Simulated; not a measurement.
# Zn2Y2Si2, PBE: a self-consistent calculation at fixed positions

Program: an electronic-structure code (development build), plane waves with its own PAW datasets. The cell is a known structure type with other elements put in, then strained and with its atoms displaced. It was generated, and needn't be a real material.

## Input

Lengths are in Å, energies in eV and positions fractional. Keys for the starting density, mixing and convergence are left out.

```yaml
crystal:
  lattice:
    - [4.034525, -0.12224, 2.1e-05]
    - [-2.123126, 3.642633, 0.057967]
    - [3.8e-05, 0.120236, 7.115072]
  atoms:
    - { symbol: Zn, position: [0.331732, 0.676354, 0.236527] }
    - { symbol: Zn, position: [0.6409, 0.284781, 0.743029] }
    - { symbol: "Y", position: [0.976584, 0.985971, 0.990895] }
    - { symbol: "Y", position: [0.972794, 0.016332, 0.519575] }
    - { symbol: Si, position: [0.30119, 0.620005, 0.755218] }
    - { symbol: Si, position: [0.711433, 0.361377, 0.251079] }
kpoints:
  mp_grid: { grid: [5, 5, 3], shift: [0.0, 0.5, 0.5] }
magnetization:
  spin_polarized: false
scf:
  occupations: { method: fermi_dirac }
  lower_state_search: "off"
hamiltonian:
  pseudopotentials: { kind: paw }
  xc: pbe
basis:
  ecutwfc: 420
```

## Result

- Free energy: -15609.3193 eV per cell, -2601.5532 eV per atom (its zero depends on the PAW datasets)
- Energy extrapolated to zero smearing: -15609.2772 eV per cell
- Valence electrons: 54
- k-points at the start of the run: 38
- Spin: not polarised

Electrons near each atom are the smooth valence density's integral over a sphere (radii in Å: Zn 1.40, Y 1.40, Si 1.40). The spheres may overlap, only waves up to 11 Å⁻¹ are summed, and the values aren't ionic charges.

| Atom | Electrons |
|---|---|
| Zn 1 | 11.79 |
| Zn 2 | 11.86 |
| Y 3 | 9.10 |
| Y 4 | 9.09 |
| Si 5 | 3.73 |
| Si 6 | 3.67 |

Long-wave Fourier components of the smooth valence density, as its integral over the cell times exp(-iG·r), in electrons:

| h k l | d, Å | Re | Im |
|---|---|---|---|
| 0 0 1 | 7.112 | 0.59 | 1.72 |
| 1 -1 0 | 3.604 | -0.11 | 2.72 |
| 0 1 0 | 3.575 | 4.16 | -0.99 |
| 0 0 2 | 3.556 | -9.07 | -3.07 |
| 1 0 0 | 3.424 | 1.01 | 1.09 |
| 0 1 1 | 3.238 | 14.3 | 5.12 |
| 1 -1 -1 | 3.235 | -11.5 | -0.98 |
| 1 -1 1 | 3.195 | 11.6 | 0.48 |
| 0 1 -1 | 3.153 | -14.6 | -0.75 |
| 1 0 1 | 3.106 | -12.0 | -1.45 |
| 1 0 -1 | 3.064 | 11.8 | -0.72 |
| 0 1 2 | 2.564 | 14.6 | 0.85 |
| 1 -1 -2 | 2.551 | 16.9 | 0.41 |
| 1 -1 2 | 2.512 | 18.1 | 1.58 |

This state isn't known to be the ground state.
